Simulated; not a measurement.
# TeO2Co2, PBE: a self-consistent calculation at fixed positions

Program: an electronic-structure code (development build), plane waves with its own PAW datasets. The cell is a known structure type with other elements put in, at an estimated volume. It was generated, and needn't be a real material.

## Input

Lengths are in Å, energies in eV and positions fractional. Keys for the starting density, mixing and convergence are left out.

```yaml
crystal:
  lattice:
    - [0.0, 3.502409, 0.0]
    - [3.502409, 0.0, 0.0]
    - [1.751205, 1.751205, -5.536952]
  atoms:
    - { symbol: Te, position: [0.0, 0.0, 0.0] }
    - { symbol: O, position: [0.25, 0.75, 0.5] }
    - { symbol: O, position: [0.75, 0.25, 0.5] }
    - { symbol: Co, position: [0.33894, 0.33894, 0.32212] }
    - { symbol: Co, position: [0.66106, 0.66106, 0.67788] }
kpoints:
  mp_grid: { grid: [5, 5, 3], shift: [0.5, 0.5, 0.0] }
magnetization:
  spin_polarized: false
scf:
  occupations: { method: fermi_dirac }
  lower_state_search: "off"
hamiltonian:
  pseudopotentials: { kind: paw }
  xc: pbe
basis:
  ecutwfc: 420
```

## Result

- Free energy: -18362.9034 eV per cell, -3672.5807 eV per atom (its zero depends on the PAW datasets)
- Energy extrapolated to zero smearing: -18362.7910 eV per cell
- Valence electrons: 62
- k-points at the start of the run: 24
- Spin: not polarised

Electrons near each atom are the smooth valence density's integral over a sphere (radii in Å: Te 1.40, O 0.95, Co 1.39). The spheres may overlap, only waves up to 11 Å⁻¹ are summed, and the values aren't ionic charges.

| Atom | Electrons |
|---|---|
| Te 1 | 13.93 |
| O 2 | 5.59 |
| O 3 | 5.59 |
| Co 4 | 16.76 |
| Co 5 | 16.76 |

Long-wave Fourier components of the smooth valence density, as its integral over the cell times exp(-iG·r), in electrons:

| h k l | d, Å | Re | Im |
|---|---|---|---|
| 0 0 1 | 5.537 | -11.1 | 0.00 |
| 0 1 0 | 3.339 | -3.78 | 0.00 |
| 0 1 1 | 3.339 | -3.78 | 0.00 |
| 1 0 0 | 3.339 | -3.78 | 0.00 |
| 1 0 1 | 3.339 | -3.78 | 0.00 |
| 0 0 2 | 2.768 | 2.23 | 0.00 |
| 0 1 2 | 2.541 | 30.6 | 0.00 |
| 0 1 -1 | 2.541 | 30.6 | 0.00 |
| 1 0 2 | 2.541 | 30.6 | 0.00 |
| 1 0 -1 | 2.541 | 30.6 | 0.00 |
| 1 1 1 | 2.477 | 22.6 | 0.00 |
| 1 -1 0 | 2.477 | 22.6 | 0.00 |
| 1 1 2 | 2.261 | 4.64 | 0.00 |
| 1 -1 1 | 2.261 | 4.64 | 0.00 |

This state isn't known to be the ground state.
